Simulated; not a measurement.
# Ba2Ti2O6, r2SCAN: a self-consistent calculation at fixed positions

Program: an electronic-structure code (development build), plane waves with its own PAW datasets. The cell matches entry 9014273 of the Crystallography Open Database, at 1.029 times its volume per atom.

## Input

Lengths are in Å, energies in eV and positions fractional. Keys for the starting density, mixing and convergence are left out.

```yaml
crystal:
  lattice:
    - [4.02380972, 4.02380972, 0.0]
    - [4.02380972, -4.02380972, 0.0]
    - [0.0, 0.0, 4.06418915]
  atoms:
    - { symbol: Ba, position: [0.0, 0.0, 0.0], spin: 0.0 }
    - { symbol: Ba, position: [0.5, 0.5, 0.0], spin: 0.0 }
    - { symbol: Ti, position: [0.0, 0.5, 0.265], spin: 1.0 }
    - { symbol: Ti, position: [0.5, 0.0, 0.265], spin: 1.0 }
    - { symbol: O, position: [0.0, 0.5, 0.977], spin: 0.0 }
    - { symbol: O, position: [0.5, 0.0, 0.977], spin: 0.0 }
    - { symbol: O, position: [0.25, 0.25, 0.236], spin: 0.0 }
    - { symbol: O, position: [0.75, 0.75, 0.236], spin: 0.0 }
    - { symbol: O, position: [0.25, 0.75, 0.236], spin: 0.0 }
    - { symbol: O, position: [0.75, 0.25, 0.236], spin: 0.0 }
kpoints:
  mp_grid: { grid: [3, 3, 5], shift: [0.5, 0.5, 0.0] }
magnetization:
  spin_polarized: true
scf:
  occupations: { method: fermi_dirac }
hamiltonian:
  pseudopotentials: { kind: paw }
  xc: r2scan
basis:
  ecutwfc: 500
```

## Result

- Free energy: -20334.3356 eV per cell, -2033.4336 eV per atom (its zero depends on the PAW datasets)
- Energy extrapolated to zero smearing: -20334.3356 eV per cell
- Valence electrons: 80
- k-points at the start of the run: 9
- Spin: collinear, with every site's spin moment under 0.01 μB

Electrons near each atom are the smooth valence density's integral over a sphere (radii in Å: Ba 1.40, Ti 1.40, O 0.95). The spheres may overlap, only waves up to 11 Å⁻¹ are summed, and the values aren't ionic charges.

| Atom | Electrons |
|---|---|
| Ba 1 | 7.91 |
| Ba 2 | 7.91 |
| Ti 3 | 15.29 |
| Ti 4 | 15.29 |
| O 5 | 7.30 |
| O 6 | 7.30 |
| O 7 | 5.90 |
| O 8 | 5.90 |
| O 9 | 5.90 |
| O 10 | 5.90 |

Long-wave Fourier components of the smooth valence density, as its integral over the cell times exp(-iG·r), in electrons:

| h k l | d, Å | Re | Im |
|---|---|---|---|
| 0 0 1 | 4.064 | 21.1 | -37.2 |
| 1 1 0 | 4.024 | -17.0 | 0.00 |
| 1 -1 0 | 4.024 | -17.0 | 0.00 |
| 1 1 1 | 2.859 | -0.72 | 13.1 |
| 1 1 -1 | 2.859 | -0.72 | -13.1 |
| 1 -1 1 | 2.859 | -0.72 | 13.1 |
| 1 -1 -1 | 2.859 | -0.72 | -13.1 |
| 0 2 0 | 2.845 | 11.4 | 0.00 |
| 2 0 0 | 2.845 | 11.4 | 0.00 |
| 0 2 1 | 2.331 | 8.52 | 4.17 |
| 0 2 -1 | 2.331 | 8.52 | -4.17 |
| 2 0 1 | 2.331 | 8.52 | 4.17 |
| 2 0 -1 | 2.331 | 8.52 | -4.17 |
| 0 0 2 | 2.032 | -13.9 | 1.88 |

This state isn't known to be the ground state.
